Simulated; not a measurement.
# Ga2Hf4, a composed functional: a self-consistent calculation at fixed positions

Program: an electronic-structure code (development build), plane waves with its own PAW datasets. The cell matches entry 1524524 of the Crystallography Open Database, at 0.972 times its volume per atom.

## Input

Lengths are in Å, energies in eV and positions fractional. Keys for the starting density, mixing and convergence are left out.

```yaml
crystal:
  lattice:
    - [0.0, 0.0, 5.243527]
    - [3.313109, -3.313109, 2.621764]
    - [3.313109, 3.313109, -2.621764]
  atoms:
    - { symbol: Ga, position: [0.25, 0.0, 0.0] }
    - { symbol: Ga, position: [0.75, 0.0, 0.0] }
    - { symbol: Hf, position: [0.66, 0.5, 0.82] }
    - { symbol: Hf, position: [0.16, 0.18, 0.5] }
    - { symbol: Hf, position: [0.34, 0.5, 0.18] }
    - { symbol: Hf, position: [0.84, 0.82, 0.5] }
kpoints:
  mp_grid: { grid: [3, 2, 2], shift: [0, 0, 0] }
magnetization:
  spin_polarized: false
scf:
  occupations: { method: fermi_dirac, width: 0.0117 }
hamiltonian:
  pseudopotentials: { kind: paw }
  xc: { exchange: pbe, correlation: pbe, exx: { coeff: 0.446 } }
basis:
  ecutwfc: 420
```

## Result

The hybrid ran on the mesh above. Its free energy and density were then corrected to a 5×4×4 mesh, by adding the change that a PBE run showed between the two meshes.

- Free energy: -70441.9666 eV per cell, -11740.3278 eV per atom (its zero depends on the PAW datasets)
- Valence electrons: 130
- k-points at the start of the run: 6
- Spin: not polarised

Electrons near each atom are the smooth valence density's integral over a sphere (radii in Å: Ga 1.40, Hf 1.40). The spheres may overlap, only waves up to 11 Å⁻¹ are summed, and the values aren't ionic charges.

| Atom | Electrons |
|---|---|
| Ga 1 | 12.61 |
| Ga 2 | 12.61 |
| Hf 3 | 23.86 |
| Hf 4 | 23.86 |
| Hf 5 | 23.86 |
| Hf 6 | 23.86 |

Long-wave Fourier components of the smooth valence density, as its integral over the cell times exp(-iG·r), in electrons:

| h k l | d, Å | Re | Im |
|---|---|---|---|
| 0 0 1 | 4.685 | -2.81 | 0.00 |
| 0 1 0 | 4.685 | -2.81 | 0.00 |
| 0 1 1 | 3.313 | -12.0 | 0.00 |
| 0 1 -1 | 3.313 | -12.0 | 0.00 |
| 2 1 -1 | 2.622 | 45.6 | 0.00 |
| 1 1 1 | 2.580 | 47.2 | 0.00 |
| 1 2 0 | 2.580 | -47.2 | 0.00 |
| 1 2 -1 | 2.580 | 47.2 | 0.00 |
| 1 -1 0 | 2.580 | 47.2 | 0.00 |
| 1 -1 -1 | 2.580 | -47.2 | 0.00 |
| 1 0 1 | 2.580 | -47.2 | 0.00 |
| 1 0 -2 | 2.580 | 47.2 | 0.00 |
| 1 1 -2 | 2.580 | -47.2 | 0.00 |
| 0 0 2 | 2.343 | 25.8 | 0.00 |

This state isn't known to be the ground state.
